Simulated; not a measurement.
# Si2S2, LC-ωPBE: a self-consistent calculation at fixed positions

Program: an electronic-structure code (development build), plane waves with its own PAW datasets. The cell is a known structure type with other elements put in, at an estimated volume. It was generated, and needn't be a real material.

## Input

Lengths are in Å, energies in eV and positions fractional. Keys for the starting density, mixing and convergence are left out.

```yaml
crystal:
  lattice:
    - [1.92803, 3.339444, 0.0]
    - [-1.92803, 3.339444, 0.0]
    - [0.0, 0.0, 6.158471]
  atoms:
    - { symbol: Si, position: [0.3333, 0.3334, 0.0] }
    - { symbol: Si, position: [0.6666, 0.6667, 0.5] }
    - { symbol: S, position: [0.3333, 0.3334, 0.3813] }
    - { symbol: S, position: [0.6666, 0.6667, 0.8813] }
kpoints:
  mp_grid: { grid: [3, 3, 2], shift: [0, 0, 0] }
magnetization:
  spin_polarized: false
scf:
  occupations: { method: fermi_dirac }
hamiltonian:
  pseudopotentials: { kind: paw }
  xc: lc_wpbe
basis:
  ecutwfc: 420
```

## Result

The hybrid ran on the mesh above. Its free energy and density were then corrected to a 5×5×3 mesh, by adding the change that a PBE run showed between the two meshes.

- Free energy: -3076.1839 eV per cell, -769.0460 eV per atom (its zero depends on the PAW datasets)
- Valence electrons: 20
- k-points at the start of the run: 8
- Spin: not polarised

Electrons near each atom are the smooth valence density's integral over a sphere (radii in Å: Si 1.40, S 1.32). The spheres may overlap, only waves up to 11 Å⁻¹ are summed, and the values aren't ionic charges.

| Atom | Electrons |
|---|---|
| Si 1 | 3.29 |
| Si 2 | 3.29 |
| S 3 | 5.55 |
| S 4 | 5.55 |

Long-wave Fourier components of the smooth valence density, as the integral over the cell of the density times exp(-iG·r), in electrons:

| h k l | d, Å | Re | Im |
|---|---|---|---|
| 1 0 0 | 3.339 | -4.34 | 0.00 |
| 0 1 0 | 3.339 | -4.34 | 0.00 |
| 1 1 0 | 3.339 | -4.36 | 0.00 |
| 0 0 2 | 3.079 | 2.53 | 5.50 |
| 1 0 1 | 2.936 | -3.00 | 1.59 |
| 1 0 -1 | 2.936 | 3.00 | 1.59 |
| 0 1 1 | 2.936 | -3.00 | 1.59 |
| 0 1 -1 | 2.936 | 3.00 | 1.59 |
| 1 1 1 | 2.936 | 2.98 | -1.58 |
| 1 1 -1 | 2.936 | -2.98 | -1.58 |
| 0 1 2 | 2.264 | -0.47 | -1.30 |
| 0 1 -2 | 2.264 | -0.47 | 1.30 |
| 1 0 2 | 2.264 | -0.47 | -1.30 |
| 1 0 -2 | 2.264 | -0.47 | 1.30 |

This state isn't known to be the ground state.
